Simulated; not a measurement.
# Zn6Ta4, PBE: a self-consistent calculation at fixed positions

Program: an electronic-structure code (development build), plane waves with its own PAW datasets. The cell is a known structure type with other elements put in, at an estimated volume. It was generated, and needn't be a real material.

## Input

Lengths are in Å, energies in eV and positions fractional. Keys for the starting density, mixing and convergence are left out.

```yaml
crystal:
  lattice:
    - [5.63242, 0.0, 0.0]
    - [0.0, 5.63242, 0.0]
    - [0.0, 0.0, 5.63242]
  atoms:
    - { symbol: Zn, position: [0.0, 0.5, 0.5] }
    - { symbol: Zn, position: [0.0, 0.5, 0.0] }
    - { symbol: Zn, position: [0.5, 0.0, 0.5] }
    - { symbol: Zn, position: [0.0, 0.0, 0.5] }
    - { symbol: Zn, position: [0.5, 0.0, 0.0] }
    - { symbol: Zn, position: [0.5, 0.5, 0.0] }
    - { symbol: Ta, position: [0.25, 0.25, 0.25] }
    - { symbol: Ta, position: [0.25, 0.75, 0.75] }
    - { symbol: Ta, position: [0.75, 0.75, 0.25] }
    - { symbol: Ta, position: [0.75, 0.25, 0.75] }
kpoints:
  mp_grid: { grid: [3, 3, 3], shift: [0.0, 0.0, 0.0] }
magnetization:
  spin_polarized: false
scf:
  occupations: { method: fermi_dirac }
  lower_state_search: "off"
hamiltonian:
  pseudopotentials: { kind: paw }
  xc: pbe
basis:
  ecutwfc: 420
```

## Result

- Free energy: -59628.3363 eV per cell, -5962.8336 eV per atom (its zero depends on the PAW datasets)
- Energy extrapolated to zero smearing: -59628.2429 eV per cell
- Valence electrons: 124
- k-points at the start of the run: 4
- Spin: not polarised

Electrons near each atom are the smooth valence density's integral over a sphere (radii in Å: Zn 1.40, Ta 1.40). The spheres may overlap, only waves up to 11 Å⁻¹ are summed, and the values aren't ionic charges.

| Atom | Electrons |
|---|---|
| Zn 1 | 11.95 |
| Zn 2 | 11.95 |
| Zn 3 | 11.95 |
| Zn 4 | 11.95 |
| Zn 5 | 11.95 |
| Zn 6 | 11.95 |
| Ta 7 | 11.37 |
| Ta 8 | 11.37 |
| Ta 9 | 11.37 |
| Ta 10 | 11.37 |

Long-wave Fourier components of the smooth valence density, as its integral over the cell times exp(-iG·r), in electrons:

| h k l | d, Å | Re | Im |
|---|---|---|---|
| 0 1 1 | 3.983 | -19.2 | 0.00 |
| 0 1 -1 | 3.983 | -19.2 | 0.00 |
| 1 0 1 | 3.983 | -19.2 | 0.00 |
| 1 0 -1 | 3.983 | -19.2 | 0.00 |
| 1 1 0 | 3.983 | -19.2 | 0.00 |
| 1 -1 0 | 3.983 | -19.2 | 0.00 |
| 1 1 1 | 3.252 | 0.00 | 28.3 |
| 1 1 -1 | 3.252 | 0.00 | -28.3 |
| 1 -1 1 | 3.252 | 0.00 | -28.3 |
| 1 -1 -1 | 3.252 | 0.00 | 28.3 |
| 0 0 2 | 2.816 | 24.6 | 0.00 |
| 0 2 0 | 2.816 | 24.6 | 0.00 |
| 2 0 0 | 2.816 | 24.6 | 0.00 |
| 1 1 2 | 2.299 | -14.0 | 0.00 |

This state isn't known to be the ground state.
